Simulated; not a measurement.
# As4Th2, LDA: a self-consistent calculation at fixed positions

Program: an electronic-structure code (development build), plane waves with its own PAW datasets. The cell is disordered. It was generated, and needn't be a real material.

## Input

Lengths are in Å, energies in eV and positions fractional. Keys for the starting density, mixing and convergence are left out.

```yaml
crystal:
  lattice:
    - [4.339537, -0.195585, 0.3444]
    - [0.168936, 5.970351, 0.318544]
    - [0.075178, -0.823321, 5.917624]
  atoms:
    - { symbol: As, position: [0.858801, 0.196806, 0.49555] }
    - { symbol: As, position: [0.31312, 0.372901, 0.672405] }
    - { symbol: As, position: [0.235451, 0.515659, 0.28888] }
    - { symbol: As, position: [0.359806, 0.96348, 0.404748] }
    - { symbol: Th, position: [0.813306, 0.735151, 0.679289] }
    - { symbol: Th, position: [0.764185, 0.260943, 0.011211] }
kpoints:
  mp_grid: { grid: [4, 3, 3], shift: [0.5, 0.0, 0.0] }
magnetization:
  spin_polarized: false
scf:
  occupations: { method: fermi_dirac }
  lower_state_search: "off"
hamiltonian:
  pseudopotentials: { kind: paw }
  xc: lda
basis:
  ecutwfc: 420
```

## Result

- Free energy: -44840.4211 eV per cell, -7473.4035 eV per atom (its zero depends on the PAW datasets)
- Energy extrapolated to zero smearing: -44840.3377 eV per cell
- Valence electrons: 84
- k-points at the start of the run: 18
- Spin: not polarised

Electrons near each atom are the smooth valence density's integral over a sphere (radii in Å: As 1.40, Th 1.40). The spheres may overlap, only waves up to 11 Å⁻¹ are summed, and the values aren't ionic charges.

| Atom | Electrons |
|---|---|
| As 1 | 14.32 |
| As 2 | 14.31 |
| As 3 | 14.10 |
| As 4 | 14.07 |
| Th 5 | 8.57 |
| Th 6 | 8.58 |

Long-wave Fourier components of the smooth valence density, as its integral over the cell times exp(-iG·r), in electrons:

| h k l | d, Å | Re | Im |
|---|---|---|---|
| 0 1 0 | 5.960 | -6.68 | -17.8 |
| 0 0 1 | 5.926 | -28.9 | -1.84 |
| 0 1 -1 | 4.390 | -10.9 | 6.46 |
| 1 0 0 | 4.337 | -0.46 | -10.5 |
| 0 1 1 | 4.037 | -2.95 | 0.84 |
| 1 0 1 | 3.672 | -10.3 | 10.1 |
| 1 -1 0 | 3.514 | -7.09 | 15.3 |
| 1 1 0 | 3.500 | 1.41 | 8.23 |
| 1 0 -1 | 3.349 | 9.80 | 7.82 |
| 1 -1 1 | 3.207 | 7.44 | 12.1 |
| 1 1 1 | 3.052 | -3.28 | -1.90 |
| 0 2 0 | 2.980 | 3.51 | 6.16 |
| 1 1 -1 | 2.976 | 5.90 | 7.69 |
| 0 0 2 | 2.963 | 0.31 | 2.71 |

This state isn't known to be the ground state.
